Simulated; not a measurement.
# Yb4Cu4Si4, PBE: a self-consistent calculation at fixed positions

Program: an electronic-structure code (development build), plane waves with its own PAW datasets. The cell is a slab in vacuum. It was generated, and needn't be a real material.

## Input

Lengths are in Å, energies in eV and positions fractional. Keys for the starting density, mixing and convergence are left out.

```yaml
crystal:
  lattice:
    - [4.272742, 0.0, 0.0]
    - [-0.092386, -7.410137, 0.0]
    - [0.0, 0.0, 17.878944]
  atoms:
    - { symbol: Yb, position: [0.073444, 0.010116, 0.036829] }
    - { symbol: Yb, position: [0.512097, 0.054583, 0.232031] }
    - { symbol: Yb, position: [0.100834, 0.528637, 0.013722] }
    - { symbol: Yb, position: [0.456351, 0.526208, 0.219221] }
    - { symbol: Cu, position: [0.570725, 0.264569, 0.092369] }
    - { symbol: Cu, position: [0.964599, 0.305346, 0.285693] }
    - { symbol: Cu, position: [0.007913, 0.792076, 0.174938] }
    - { symbol: Cu, position: [0.472516, 0.848981, 0.354059] }
    - { symbol: Si, position: [0.466698, 0.738947, 0.100279] }
    - { symbol: Si, position: [0.99627, 0.788431, 0.28029] }
    - { symbol: Si, position: [0.994706, 0.284513, 0.161176] }
    - { symbol: Si, position: [0.430659, 0.318364, 0.363419] }
kpoints:
  mp_grid: { grid: [4, 3, 1], shift: [0.0, 0.0, 0.0] }
magnetization:
  spin_polarized: false
scf:
  occupations: { method: fermi_dirac }
  lower_state_search: "off"
hamiltonian:
  pseudopotentials: { kind: paw }
  xc: pbe
basis:
  ecutwfc: 420
```

## Result

- Free energy: -84220.9457 eV per cell, -7018.4121 eV per atom (its zero depends on the PAW datasets)
- Energy extrapolated to zero smearing: -84220.6746 eV per cell
- Valence electrons: 188
- k-points at the start of the run: 7
- Spin: not polarised

Electrons near each atom are the smooth valence density's integral over a sphere (radii in Å: Yb 1.40, Cu 1.40, Si 1.40). The spheres may overlap, only waves up to 11 Å⁻¹ are summed, and the values aren't ionic charges.

| Atom | Electrons |
|---|---|
| Yb 1 | 22.00 |
| Yb 2 | 22.10 |
| Yb 3 | 22.00 |
| Yb 4 | 22.14 |
| Cu 5 | 18.60 |
| Cu 6 | 18.67 |
| Cu 7 | 19.05 |
| Cu 8 | 18.24 |
| Si 9 | 3.34 |
| Si 10 | 3.91 |
| Si 11 | 3.55 |
| Si 12 | 2.89 |

Long-wave Fourier components of the smooth valence density, as the integral over the cell of the density times exp(-iG·r), in electrons:

| h k l | d, Å | Re | Im |
|---|---|---|---|
| 0 0 1 | 17.879 | 64.3 | -127 |
| 0 0 2 | 8.940 | -29.5 | -35.7 |
| 0 1 0 | 7.410 | 5.23 | -3.92 |
| 0 1 1 | 6.846 | -8.98 | -14.6 |
| 0 1 -1 | 6.846 | -3.14 | -0.46 |
| 0 0 3 | 5.960 | 25.2 | 8.83 |
| 0 1 2 | 5.705 | -9.93 | 2.81 |
| 0 1 -2 | 5.705 | 4.73 | -2.12 |
| 0 1 3 | 4.644 | 3.52 | -17.6 |
| 0 1 -3 | 4.644 | 1.16 | 4.75 |
| 0 0 4 | 4.470 | 38.0 | -19.9 |
| 1 0 0 | 4.272 | -3.48 | -18.0 |
| 1 0 1 | 4.155 | 24.5 | 7.53 |
| 1 0 -1 | 4.155 | 30.6 | -35.1 |

This state isn't known to be the ground state.
